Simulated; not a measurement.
# Pb3Li8, PBEsol: a self-consistent calculation at fixed positions

Program: an electronic-structure code (development build), plane waves with its own PAW datasets. The cell is a known structure type with other elements put in, at an estimated volume, with no exact symmetry. It was generated, and needn't be a real material.

## Input

Lengths are in Å, energies in eV and positions fractional. Keys for the starting density, mixing and convergence are left out.

```yaml
crystal:
  lattice:
    - [4.67295508, 0.03987695, 0.01150857]
    - [-2.30194375, 4.01251207, -0.11452781]
    - [-2.29912083, 1.0421358, 10.35889164]
  atoms:
    - { symbol: Pb, position: [0.017394, 0.990703, 0.007016] }
    - { symbol: Li, position: [0.225373, 0.700854, 0.808788] }
    - { symbol: Li, position: [0.733867, 0.244601, 0.207443] }
    - { symbol: Li, position: [0.329511, 0.614004, 0.09246] }
    - { symbol: Li, position: [0.637017, 0.377911, 0.892841] }
    - { symbol: Li, position: [0.100928, 0.908884, 0.288253] }
    - { symbol: Li, position: [0.963276, 0.103526, 0.721776] }
    - { symbol: Pb, position: [0.499573, 0.53354, 0.357071] }
    - { symbol: Pb, position: [0.582619, 0.462946, 0.649635] }
    - { symbol: Li, position: [0.21037, 0.783902, 0.574086] }
    - { symbol: Li, position: [0.784147, 0.189588, 0.440152] }
kpoints:
  mp_grid: { grid: [5, 5, 2], shift: [0.5, 0.5, 0.5] }
magnetization:
  spin_polarized: false
scf:
  occupations: { method: methfessel_paxton, width: 0.222 }
hamiltonian:
  pseudopotentials: { kind: paw }
  xc: pbesol
basis:
  ecutwfc: 420
```

## Result

- Free energy: -36891.7066 eV per cell, -3353.7915 eV per atom (its zero depends on the PAW datasets)
- Energy extrapolated to zero smearing: -36891.7042 eV per cell
- Valence electrons: 66
- k-points at the start of the run: 25
- Spin: not polarised

Electrons near each atom are the smooth valence density's integral over a sphere (radii in Å: Pb 1.40, Li 1.40). The spheres may overlap, only waves up to 11 Å⁻¹ are summed, and the values aren't ionic charges.

| Atom | Electrons |
|---|---|
| Pb 1 | 12.12 |
| Li 2 | 2.65 |
| Li 3 | 2.61 |
| Li 4 | 2.75 |
| Li 5 | 2.79 |
| Li 6 | 2.82 |
| Li 7 | 2.81 |
| Pb 8 | 12.21 |
| Pb 9 | 12.22 |
| Li 10 | 2.74 |
| Li 11 | 2.81 |

Long-wave Fourier components of the smooth valence density, as its integral over the cell times exp(-iG·r), in electrons:

| h k l | d, Å | Re | Im |
|---|---|---|---|
| 0 0 1 | 10.389 | -2.79 | 0.15 |
| 0 0 2 | 5.195 | 1.60 | -0.19 |
| 1 0 0 | 4.027 | -5.88 | 2.69 |
| 0 1 0 | 4.022 | -8.15 | 0.13 |
| 1 -1 -1 | 3.963 | -5.46 | 2.49 |
| 1 0 -1 | 3.962 | 18.8 | -5.23 |
| 1 -1 0 | 3.915 | 19.2 | -6.06 |
| 0 1 1 | 3.849 | 17.6 | -0.82 |
| 0 1 -1 | 3.660 | 13.4 | 2.18 |
| 1 0 1 | 3.576 | 13.7 | -2.93 |
| 1 -1 -2 | 3.521 | 7.75 | -0.95 |
| 0 0 3 | 3.463 | 21.4 | -1.90 |
| 1 0 -2 | 3.445 | 8.25 | 0.21 |
| 1 -1 1 | 3.423 | 6.02 | -0.27 |

This state isn't known to be the ground state.
